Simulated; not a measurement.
# Cs2I6Pt, r2SCAN: a self-consistent calculation at fixed positions

Program: an electronic-structure code (development build), plane waves with its own PAW datasets. The cell is a known structure type with other elements put in, at an estimated volume, with no exact symmetry. It was generated, and needn't be a real material.

## Input

Lengths are in Å, energies in eV and positions fractional. Keys for the starting density, mixing and convergence are left out.

```yaml
crystal:
  lattice:
    - [0.00842219, 5.67422465, 5.59784889]
    - [5.54781342, -0.00343233, 5.60970341]
    - [5.56458147, 5.70284821, -0.02020038]
  atoms:
    - { symbol: Cs, position: [0.218889, 0.242551, 0.244983] }
    - { symbol: Cs, position: [0.705817, 0.776001, 0.763757] }
    - { symbol: I, position: [0.26188, 0.157024, 0.762186] }
    - { symbol: I, position: [0.73127, 0.729119, 0.285096] }
    - { symbol: I, position: [0.783343, 0.204025, 0.251777] }
    - { symbol: I, position: [0.210927, 0.735433, 0.743847] }
    - { symbol: I, position: [0.265359, 0.72143, 0.258824] }
    - { symbol: I, position: [0.71991, 0.240675, 0.783407] }
    - { symbol: Pt, position: [0.980135, 0.988736, 0.024298] }
kpoints:
  mp_grid: { grid: [3, 3, 3], shift: [0.5, 0.0, 0.5] }
magnetization:
  spin_polarized: false
scf:
  occupations: { method: fermi_dirac }
  lower_state_search: "off"
hamiltonian:
  pseudopotentials: { kind: paw }
  xc: r2scan
basis:
  ecutwfc: 500
```

## Result

- Free energy: -69084.1394 eV per cell, -7676.0155 eV per atom (its zero depends on the PAW datasets)
- Energy extrapolated to zero smearing: -69084.1178 eV per cell
- Valence electrons: 138
- k-points at the start of the run: 14
- Spin: not polarised

Electrons near each atom are the smooth valence density's integral over a sphere (radii in Å: Cs 1.40, I 1.40, Pt 1.40). The spheres may overlap, only waves up to 11 Å⁻¹ are summed, and the values aren't ionic charges.

| Atom | Electrons |
|---|---|
| Cs 1 | 6.69 |
| Cs 2 | 6.70 |
| I 3 | 15.15 |
| I 4 | 15.07 |
| I 5 | 15.19 |
| I 6 | 15.06 |
| I 7 | 15.04 |
| I 8 | 15.05 |
| Pt 9 | 16.90 |

Long-wave Fourier components of the smooth valence density, as the integral over the cell of the density times exp(-iG·r), in electrons:

| h k l | d, Å | Re | Im |
|---|---|---|---|
| 0 0 1 | 6.512 | 16.0 | -2.42 |
| 0 1 0 | 6.486 | 24.7 | 3.83 |
| 1 1 1 | 6.481 | 15.5 | 0.84 |
| 1 0 0 | 6.468 | 14.9 | 1.68 |
| 1 0 1 | 5.690 | 30.7 | -3.32 |
| 1 1 0 | 5.614 | 32.2 | 0.79 |
| 0 1 1 | 5.552 | 30.0 | -0.72 |
| 0 1 -1 | 4.008 | 0.84 | -11.2 |
| 2 1 1 | 3.985 | -4.55 | 3.06 |
| 1 1 2 | 3.983 | -2.51 | -1.66 |
| 1 -1 0 | 3.965 | -3.31 | 1.48 |
| 1 0 -1 | 3.950 | -3.19 | 6.04 |
| 1 2 1 | 3.945 | 4.90 | -16.3 |
| 1 0 2 | 3.429 | 3.89 | -2.20 |

This state isn't known to be the ground state.
